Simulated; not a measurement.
# Eu3ReO, revPBE0: a self-consistent calculation at fixed positions

Program: an electronic-structure code (development build), plane waves with its own PAW datasets. The cell is a known structure type with other elements put in, then strained and with its atoms displaced. It was generated, and needn't be a real material.

## Input

Lengths are in Å, energies in eV and positions fractional. Keys for the starting density, mixing and convergence are left out.

```yaml
crystal:
  lattice:
    - [4.859522, -0.012125, -0.00434]
    - [-0.012125, 4.842753, -0.012302]
    - [-0.00434, -0.012302, 4.853776]
  atoms:
    - { symbol: Eu, position: [0.521311, 0.00062, 0.989245], spin: 7.0 }
    - { symbol: Eu, position: [0.995846, 0.495291, 0.025885], spin: -7.0 }
    - { symbol: Eu, position: [0.001417, 0.971496, 0.478127], spin: 7.0 }
    - { symbol: Re, position: [0.473443, 0.471316, 0.484697], spin: -2.0 }
    - { symbol: O, position: [0.990191, 0.944935, 0.994034] }
kpoints:
  mp_grid: { grid: [2, 2, 2], shift: [0, 0, 0] }
magnetization:
  spin_polarized: true
scf:
  occupations: { method: methfessel_paxton, width: 0.0276 }
hamiltonian:
  pseudopotentials: { kind: paw }
  xc: revpbe0
basis:
  ecutwfc: 420
```

## Result

The hybrid ran on the mesh above. Its free energy and density were then corrected to a 4×4×4 mesh, by adding the change that a revPBE run showed between the two meshes.

- Free energy: -37760.0715 eV per cell, -7552.0143 eV per atom (its zero depends on the PAW datasets)
- Valence electrons: 72
- k-points at the start of the run: 8
- Spin: collinear
- Total spin moment of the cell: about 18.9 μB

Electrons near each atom are the smooth valence density's integral over a sphere (radii in Å: Eu 1.40, Re 1.40, O 0.95). The spheres may overlap, only waves up to 11 Å⁻¹ are summed, and the values aren't ionic charges. The spin moments are the program's own, from other spheres that don't overlap.

| Atom | Electrons | Spin moment, μB |
|---|---|---|
| Eu 1 | 14.98 | 6.59 |
| Eu 2 | 15.04 | 6.50 |
| Eu 3 | 14.98 | 6.62 |
| Re 4 | 13.26 | -3.12 |
| O 5 | 5.80 | -0.08 |

Long-wave Fourier components of the smooth valence density, as its integral over the cell times exp(-iG·r), in electrons:

| h k l | d, Å | Re | Im |
|---|---|---|---|
| 1 0 0 | 4.859 | 7.19 | 0.38 |
| 0 0 1 | 4.854 | 6.89 | -4.04 |
| 0 1 0 | 4.843 | 6.59 | 1.66 |
| 1 -1 0 | 3.439 | 3.03 | -2.09 |
| 1 0 -1 | 3.437 | 3.48 | 6.58 |
| 0 1 -1 | 3.437 | 3.26 | -1.02 |
| 1 0 1 | 3.431 | 2.99 | 0.79 |
| 1 1 0 | 3.422 | 2.31 | 7.85 |
| 0 1 1 | 3.420 | 3.21 | 3.15 |
| 1 -1 1 | 2.809 | -30.7 | 0.85 |
| 1 1 -1 | 2.803 | -30.3 | -0.70 |
| 1 -1 -1 | 2.803 | -30.1 | 2.73 |
| 1 1 1 | 2.790 | -29.7 | -2.50 |
| 2 0 0 | 2.430 | 33.3 | 0.75 |

A later search on this cell and these settings reached a lower state, so the state above isn't the ground state.
